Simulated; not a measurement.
# Cr8As6, a composed functional: a self-consistent calculation at fixed positions

Program: an electronic-structure code (development build), plane waves with its own PAW datasets. The cell is strained, with displaced atoms. It was generated, and needn't be a real material.

## Input

Lengths are in Å, energies in eV and positions fractional. Keys for the starting density, mixing and convergence are left out.

```yaml
crystal:
  lattice:
    - [-0.101789, 3.420313, -0.035358]
    - [6.775203, -1.899366, 0.264766]
    - [1.664798, 0.034317, -8.739143]
  atoms:
    - { symbol: Cr, position: [0.673576, 0.335503, 0.552897] }
    - { symbol: As, position: [0.841927, 0.631495, 0.643586] }
    - { symbol: Cr, position: [0.411258, 0.850083, 0.715423] }
    - { symbol: As, position: [0.340937, 0.729141, 0.983141] }
    - { symbol: Cr, position: [0.974518, 0.008287, 0.509379] }
    - { symbol: Cr, position: [0.59772, 0.157433, 0.278364] }
    - { symbol: As, position: [0.610043, 0.294552, 0.02831] }
    - { symbol: Cr, position: [0.353128, 0.721752, 0.441485] }
    - { symbol: As, position: [0.958509, 0.877976, 0.256122] }
    - { symbol: As, position: [0.195662, 0.376365, 0.340356] }
    - { symbol: As, position: [0.06186, 0.133358, 0.732881] }
    - { symbol: Cr, position: [0.988464, 0.998175, 0.977947] }
    - { symbol: Cr, position: [0.241876, 0.462075, 0.833754] }
    - { symbol: Cr, position: [0.72422, 0.563577, 0.183174] }
kpoints:
  mp_grid: { grid: [6, 3, 2], shift: [0.5, 0.0, 0.5] }
magnetization:
  spin_polarized: false
scf:
  occupations: { method: fermi_dirac }
  lower_state_search: "off"
hamiltonian:
  pseudopotentials: { kind: paw }
  xc: { exchange: b88, correlation: pbe }
basis:
  ecutwfc: 420
```

## Result

- Free energy: -56271.9005 eV per cell, -4019.4215 eV per atom (its zero depends on the PAW datasets)
- Energy extrapolated to zero smearing: -56271.5564 eV per cell
- Valence electrons: 202
- k-points at the start of the run: 18
- Spin: not polarised

Electrons near each atom are the smooth valence density's integral over a sphere (radii in Å: Cr 1.40, As 1.40). The spheres may overlap, only waves up to 11 Å⁻¹ are summed, and the values aren't ionic charges.

| Atom | Electrons |
|---|---|
| Cr 1 | 13.59 |
| As 2 | 14.76 |
| Cr 3 | 13.83 |
| As 4 | 14.42 |
| Cr 5 | 13.72 |
| Cr 6 | 13.83 |
| As 7 | 14.34 |
| Cr 8 | 13.60 |
| As 9 | 14.53 |
| As 10 | 14.70 |
| As 11 | 14.64 |
| Cr 12 | 13.61 |
| Cr 13 | 13.54 |
| Cr 14 | 13.79 |

Long-wave Fourier components of the smooth valence density, as its integral over the cell times exp(-iG·r), in electrons:

| h k l | d, Å | Re | Im |
|---|---|---|---|
| 0 0 1 | 8.793 | -8.58 | -0.47 |
| 0 1 0 | 6.643 | 1.54 | 2.91 |
| 0 1 1 | 5.735 | -6.89 | 2.08 |
| 0 1 -1 | 4.952 | 3.61 | -2.36 |
| 0 0 2 | 4.397 | -3.26 | -1.16 |
| 0 1 2 | 3.952 | 7.10 | 3.29 |
| 0 1 -2 | 3.435 | -4.89 | 0.28 |
| 1 -1 0 | 3.357 | 9.99 | -1.11 |
| 0 2 0 | 3.321 | -6.27 | 5.31 |
| 0 2 1 | 3.275 | 10.2 | 3.72 |
| 1 0 0 | 3.261 | 6.89 | -0.97 |
| 1 -1 -1 | 3.159 | 14.4 | 1.22 |
| 1 -1 1 | 3.115 | -13.3 | -2.83 |
| 1 0 1 | 3.113 | 7.80 | 1.48 |

This state isn't known to be the ground state.
